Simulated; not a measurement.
# Cu4Sn6Li4, r2SCAN: a self-consistent calculation at fixed positions

Program: an electronic-structure code (development build), plane waves with its own PAW datasets. The cell is a known structure type with other elements put in, then strained and with its atoms displaced. It was generated, and needn't be a real material.

## Input

Lengths are in Å, energies in eV and positions fractional. Keys for the starting density, mixing and convergence are left out.

```yaml
crystal:
  lattice:
    - [4.50105, -0.038498, -0.051054]
    - [2.331246, -9.219196, 0.055812]
    - [0.078962, 0.059999, -6.782323]
  atoms:
    - { symbol: Cu, position: [0.446895, 0.103693, 0.738744] }
    - { symbol: Cu, position: [0.57051, 0.906335, 0.256341] }
    - { symbol: Cu, position: [0.64537, 0.680683, 0.759317] }
    - { symbol: Cu, position: [0.321847, 0.312164, 0.258189] }
    - { symbol: Sn, position: [0.020824, 0.879744, 0.930766] }
    - { symbol: Sn, position: [0.943859, 0.129455, 0.421883] }
    - { symbol: Sn, position: [0.937328, 0.118619, 0.075183] }
    - { symbol: Sn, position: [0.060708, 0.86658, 0.565696] }
    - { symbol: Sn, position: [0.283386, 0.433165, 0.748788] }
    - { symbol: Sn, position: [0.723551, 0.545612, 0.256262] }
    - { symbol: Li, position: [0.192846, 0.623647, 0.416848] }
    - { symbol: Li, position: [0.802021, 0.388405, 0.932394] }
    - { symbol: Li, position: [0.792671, 0.379665, 0.559634] }
    - { symbol: Li, position: [0.163733, 0.630981, 0.046373] }
kpoints:
  mp_grid: { grid: [4, 2, 3], shift: [0.0, 0.0, 0.5] }
magnetization:
  spin_polarized: false
scf:
  occupations: { method: fermi_dirac }
  lower_state_search: "off"
hamiltonian:
  pseudopotentials: { kind: paw }
  xc: r2scan
basis:
  ecutwfc: 500
```

## Result

- Free energy: -63569.1612 eV per cell, -4540.6544 eV per atom (its zero depends on the PAW datasets)
- Energy extrapolated to zero smearing: -63569.0632 eV per cell
- Valence electrons: 172
- k-points at the start of the run: 14
- Spin: not polarised

Electrons near each atom are the smooth valence density's integral over a sphere (radii in Å: Cu 1.40, Sn 1.40, Li 1.40). The spheres may overlap, only waves up to 11 Å⁻¹ are summed, and the values aren't ionic charges.

| Atom | Electrons |
|---|---|
| Cu 1 | 18.05 |
| Cu 2 | 18.06 |
| Cu 3 | 18.07 |
| Cu 4 | 18.12 |
| Sn 5 | 12.58 |
| Sn 6 | 12.57 |
| Sn 7 | 12.65 |
| Sn 8 | 12.48 |
| Sn 9 | 12.26 |
| Sn 10 | 12.26 |
| Li 11 | 3.01 |
| Li 12 | 2.96 |
| Li 13 | 3.08 |
| Li 14 | 2.92 |

Long-wave Fourier components of the smooth valence density, as its integral over the cell times exp(-iG·r), in electrons:

| h k l | d, Å | Re | Im |
|---|---|---|---|
| 0 1 0 | 9.198 | 19.4 | -2.30 |
| 0 0 1 | 6.780 | -2.26 | -1.31 |
| 0 1 -1 | 5.505 | 15.1 | 4.02 |
| 0 1 1 | 5.411 | -15.3 | 0.25 |
| 0 2 0 | 4.599 | 4.50 | 0.44 |
| 1 1 0 | 4.389 | -13.5 | 2.88 |
| 1 0 0 | 4.353 | -8.82 | 2.67 |
| 0 2 -1 | 3.838 | -18.9 | 1.56 |
| 0 2 1 | 3.775 | 22.5 | -3.59 |
| 1 1 1 | 3.716 | -3.74 | 2.63 |
| 1 0 1 | 3.708 | 8.54 | -1.04 |
| 1 2 0 | 3.659 | 23.3 | 8.98 |
| 1 1 -1 | 3.654 | 5.70 | -0.91 |
| 1 0 -1 | 3.619 | -3.52 | 8.25 |

This state isn't known to be the ground state.
